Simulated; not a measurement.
# Te2Nb6, LDA +U with spin-orbit coupling: a self-consistent calculation at fixed positions

Program: an electronic-structure code (development build), plane waves with its own PAW datasets. The cell is strained, with displaced atoms. It was generated, and needn't be a real material.

## Input

Lengths are in Å, energies in eV and positions fractional. Keys for the starting density, mixing and convergence are left out.

```yaml
crystal:
  lattice:
    - [5.392213, 0.012654, 0.089529]
    - [0.012654, 5.398444, 0.033387]
    - [0.089529, 0.033387, 5.409839]
  atoms:
    - { symbol: Te, position: [0.999149, 0.000248, 0.003555] }
    - { symbol: Te, position: [0.493659, 0.496263, 0.497687] }
    - { symbol: Nb, position: [0.25217, 0.004388, 0.488669], spin: 1, spin_axis: [0.01655, 0.00617, 0.99984] }
    - { symbol: Nb, position: [0.492774, 0.756255, 0.993334], spin: 1, spin_axis: [0.01655, 0.00617, 0.99984] }
    - { symbol: Nb, position: [0.740298, 0.003849, 0.485465], spin: 1, spin_axis: [0.01655, 0.00617, 0.99984] }
    - { symbol: Nb, position: [0.493234, 0.253448, 0.005306], spin: 1, spin_axis: [0.01655, 0.00617, 0.99984] }
    - { symbol: Nb, position: [0.010166, 0.501707, 0.740952], spin: 1, spin_axis: [0.01655, 0.00617, 0.99984] }
    - { symbol: Nb, position: [0.993295, 0.491306, 0.246031], spin: 1, spin_axis: [0.01655, 0.00617, 0.99984] }
kpoints:
  mp_grid: { grid: [4, 4, 4], shift: [0.5, 0.5, 0.0] }
magnetization:
  noncollinear: true
  spin_orbit: true
scf:
  occupations: { method: fermi_dirac }
hamiltonian:
  pseudopotentials: { kind: paw_fr }
  xc: lda
  hubbard:
    projectors: all-electron-ortho-atomic
    sites: [{ species: Nb, l: d, u_eff: 3.71 }]
basis:
  ecutwfc: 420
```

## Result

- Free energy: -40294.7966 eV per cell, -5036.8496 eV per atom (its zero depends on the PAW datasets)
- Energy extrapolated to zero smearing: -40294.7162 eV per cell
- Valence electrons: 110
- k-points at the start of the run: 64
- Spin: spinor wavefunctions
- Total spin moment of the cell: about (0.0, 0.0, 0.0) μB

Electrons near each atom are the smooth valence density's integral over a sphere (radii in Å: Te 1.40, Nb 1.40). The spheres may overlap, only waves up to 11 Å⁻¹ are summed, and the values aren't ionic charges. The spin moments are the program's own, under a smooth weight round each atom that overlaps its neighbours', so an atom can show some of a neighbour's spin and they needn't add up to the total.

| Atom | Electrons | Spin moment (x, y, z), μB |
|---|---|---|
| Te 1 | 14.29 | 0.00, 0.00, 0.00 |
| Te 2 | 14.31 | 0.00, 0.00, 0.00 |
| Nb 3 | 11.40 | -0.27, 0.03, -0.16 |
| Nb 4 | 11.37 | -0.01, 0.33, -0.06 |
| Nb 5 | 11.39 | 0.28, -0.04, 0.15 |
| Nb 6 | 11.39 | -0.01, -0.31, 0.03 |
| Nb 7 | 11.37 | 0.20, -0.10, 0.40 |
| Nb 8 | 11.38 | -0.21, 0.10, -0.38 |

Eigenvalues of the Hubbard occupation matrices (spin and orbital together):

- Nb 3 4d: 0.31 0.34 0.36 0.38 0.39 0.42 0.48 0.49 0.60 0.68
- Nb 4 4d: 0.30 0.34 0.36 0.38 0.38 0.42 0.47 0.50 0.61 0.69
- Nb 5 4d: 0.31 0.34 0.36 0.37 0.39 0.42 0.48 0.49 0.60 0.68
- Nb 6 4d: 0.31 0.34 0.36 0.38 0.39 0.42 0.48 0.50 0.59 0.68
- Nb 7 4d: 0.29 0.33 0.36 0.37 0.39 0.43 0.47 0.49 0.61 0.71
- Nb 8 4d: 0.30 0.33 0.35 0.37 0.40 0.43 0.47 0.49 0.60 0.71

Long-wave Fourier components of the smooth valence density, as its integral over the cell times exp(-iG·r), in electrons:

| h k l | d, Å | Re | Im |
|---|---|---|---|
| 0 0 1 | 5.407 | -0.29 | -2.12 |
| 0 1 0 | 5.398 | 0.20 | -1.34 |
| 1 0 0 | 5.390 | -0.79 | -1.63 |
| 1 0 1 | 3.882 | 6.71 | -0.31 |
| 0 1 1 | 3.844 | 4.46 | -0.81 |
| 1 1 0 | 3.822 | 4.45 | 0.56 |
| 1 -1 0 | 3.806 | 4.43 | 0.79 |
| 0 1 -1 | 3.797 | 6.96 | 2.13 |
| 1 0 -1 | 3.756 | 4.54 | -0.05 |
| 1 1 1 | 3.170 | 0.18 | -0.94 |
| 1 -1 1 | 3.134 | -0.08 | -0.42 |
| 1 -1 -1 | 3.091 | 1.27 | 0.24 |
| 1 1 -1 | 3.075 | 1.22 | -0.30 |
| 0 0 2 | 2.704 | 29.1 | 0.95 |

This state isn't known to be the ground state.
